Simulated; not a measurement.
# Nb2H4, PBE: a self-consistent calculation at fixed positions

Program: an electronic-structure code (development build), plane waves with its own PAW datasets. The cell is a slab in vacuum. It was generated, and needn't be a real material.

## Input

Lengths are in Å, energies in eV and positions fractional. Keys for the starting density, mixing and convergence are left out.

```yaml
crystal:
  lattice:
    - [3.175091, 0.0, 0.0]
    - [-0.040928, 3.068868, 0.0]
    - [0.0, 0.0, 14.531855]
  atoms:
    - { symbol: Nb, position: [0.606097, 0.609587, 0.115472], spin: 1.0 }
    - { symbol: Nb, position: [0.087563, 0.151507, 0.260702], spin: -1.0 }
    - { symbol: H, position: [0.574148, 0.146769, 0.036786] }
    - { symbol: H, position: [0.058486, 0.598529, 0.19524] }
    - { symbol: H, position: [0.123542, 0.596889, 0.037501] }
    - { symbol: H, position: [0.585189, 0.1312, 0.182159] }
kpoints:
  mp_grid: { grid: [6, 6, 1], shift: [0.5, 0.0, 0.0] }
magnetization:
  spin_polarized: true
scf:
  occupations: { method: fermi_dirac }
hamiltonian:
  pseudopotentials: { kind: paw }
  xc: pbe
basis:
  ecutwfc: 420
```

## Result

- Free energy: -9166.0900 eV per cell, -1527.6817 eV per atom (its zero depends on the PAW datasets)
- Energy extrapolated to zero smearing: -9166.0276 eV per cell
- Valence electrons: 30
- k-points at the start of the run: 18
- Spin: collinear, with every site's spin moment under 0.01 μB

Electrons near each atom are the smooth valence density's integral over a sphere (radii in Å: Nb 1.40, H 0.66). The spheres may overlap, only waves up to 11 Å⁻¹ are summed, and the values aren't ionic charges.

| Atom | Electrons |
|---|---|
| Nb 1 | 11.62 |
| Nb 2 | 11.46 |
| H 3 | 0.69 |
| H 4 | 0.85 |
| H 5 | 0.67 |
| H 6 | 0.82 |

Long-wave Fourier components of the smooth valence density, as its integral over the cell times exp(-iG·r), in electrons:

| h k l | d, Å | Re | Im |
|---|---|---|---|
| 0 0 1 | 14.532 | 11.2 | -23.1 |
| 0 0 2 | 7.266 | -9.62 | -12.0 |
| 0 0 3 | 4.844 | -3.99 | 1.21 |
| 0 0 4 | 3.633 | 1.02 | -3.68 |
| 1 0 0 | 3.175 | 0.36 | 0.65 |
| 1 0 1 | 3.102 | -5.22 | 1.01 |
| 1 0 -1 | 3.102 | -3.86 | 5.57 |
| 0 1 0 | 3.069 | -1.61 | -1.53 |
| 0 1 1 | 3.003 | -6.94 | 2.96 |
| 0 1 -1 | 3.003 | -1.46 | 3.43 |
| 1 0 2 | 2.909 | -1.88 | 9.39 |
| 1 0 -2 | 2.909 | -10.7 | -2.17 |
| 0 0 5 | 2.906 | -6.14 | -4.06 |
| 0 1 2 | 2.827 | 0.20 | 10.7 |

This state isn't known to be the ground state.
